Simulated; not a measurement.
# La3Tl3Cs3, LDA: a self-consistent calculation at fixed positions

Program: an electronic-structure code (development build), plane waves with its own PAW datasets. The cell is a known structure type with other elements put in, at an estimated volume. It was generated, and needn't be a real material.

## Input

Lengths are in Å, energies in eV and positions fractional. Keys for the starting density, mixing and convergence are left out.

```yaml
crystal:
  lattice:
    - [8.855028, 0.0, 0.0]
    - [-4.427514, 7.668683, 0.0]
    - [0.0, 0.0, 5.4157]
  atoms:
    - { symbol: La, position: [0.42374, 0.0, 0.0] }
    - { symbol: La, position: [0.57626, 0.57626, 0.0] }
    - { symbol: La, position: [0.0, 0.42374, 0.0] }
    - { symbol: Tl, position: [0.7552, 0.0, 0.5] }
    - { symbol: Tl, position: [0.2448, 0.2448, 0.5] }
    - { symbol: Tl, position: [0.0, 0.7552, 0.5] }
    - { symbol: Cs, position: [0.0, 0.0, 0.0] }
    - { symbol: Cs, position: [0.6667, 0.3333, 0.5] }
    - { symbol: Cs, position: [0.3333, 0.6667, 0.5] }
kpoints:
  mp_grid: { grid: [3, 3, 4], shift: [0.0, 0.0, 0.5] }
magnetization:
  spin_polarized: false
scf:
  occupations: { method: gaussian, width: 0.1756 }
  lower_state_search: "off"
hamiltonian:
  pseudopotentials: { kind: paw }
  xc: lda
basis:
  ecutwfc: 420
```

## Result

- Free energy: -68179.1795 eV per cell, -7575.4644 eV per atom (its zero depends on the PAW datasets)
- Energy extrapolated to zero smearing: -68179.0844 eV per cell
- Valence electrons: 99
- k-points at the start of the run: 8
- Spin: not polarised

Electrons near each atom are the smooth valence density's integral over a sphere (radii in Å: La 1.40, Tl 1.40, Cs 1.40). The spheres may overlap, only waves up to 11 Å⁻¹ are summed, and the values aren't ionic charges.

| Atom | Electrons |
|---|---|
| La 1 | 8.12 |
| La 2 | 8.12 |
| La 3 | 8.12 |
| Tl 4 | 11.27 |
| Tl 5 | 11.27 |
| Tl 6 | 11.27 |
| Cs 7 | 6.73 |
| Cs 8 | 6.72 |
| Cs 9 | 6.72 |

Long-wave Fourier components of the smooth valence density, as its integral over the cell times exp(-iG·r), in electrons:

| h k l | d, Å | Re | Im |
|---|---|---|---|
| 0 1 0 | 7.669 | 5.41 | 0.00 |
| 1 0 0 | 7.669 | 5.41 | 0.00 |
| 1 -1 0 | 7.669 | 5.40 | 0.00 |
| 0 0 1 | 5.416 | -14.8 | 0.00 |
| 1 1 0 | 4.428 | -1.10 | 7.33 |
| 1 -2 0 | 4.428 | -1.10 | 7.33 |
| 2 -1 0 | 4.428 | -1.10 | -7.33 |
| 0 1 1 | 4.424 | -4.88 | 0.00 |
| 0 1 -1 | 4.424 | -4.88 | 0.00 |
| 1 0 1 | 4.424 | -4.88 | 0.00 |
| 1 0 -1 | 4.424 | -4.88 | 0.00 |
| 1 -1 1 | 4.424 | -4.87 | 0.00 |
| 1 -1 -1 | 4.424 | -4.87 | 0.00 |
| 0 2 0 | 3.834 | 3.25 | 0.00 |

This state isn't known to be the ground state.
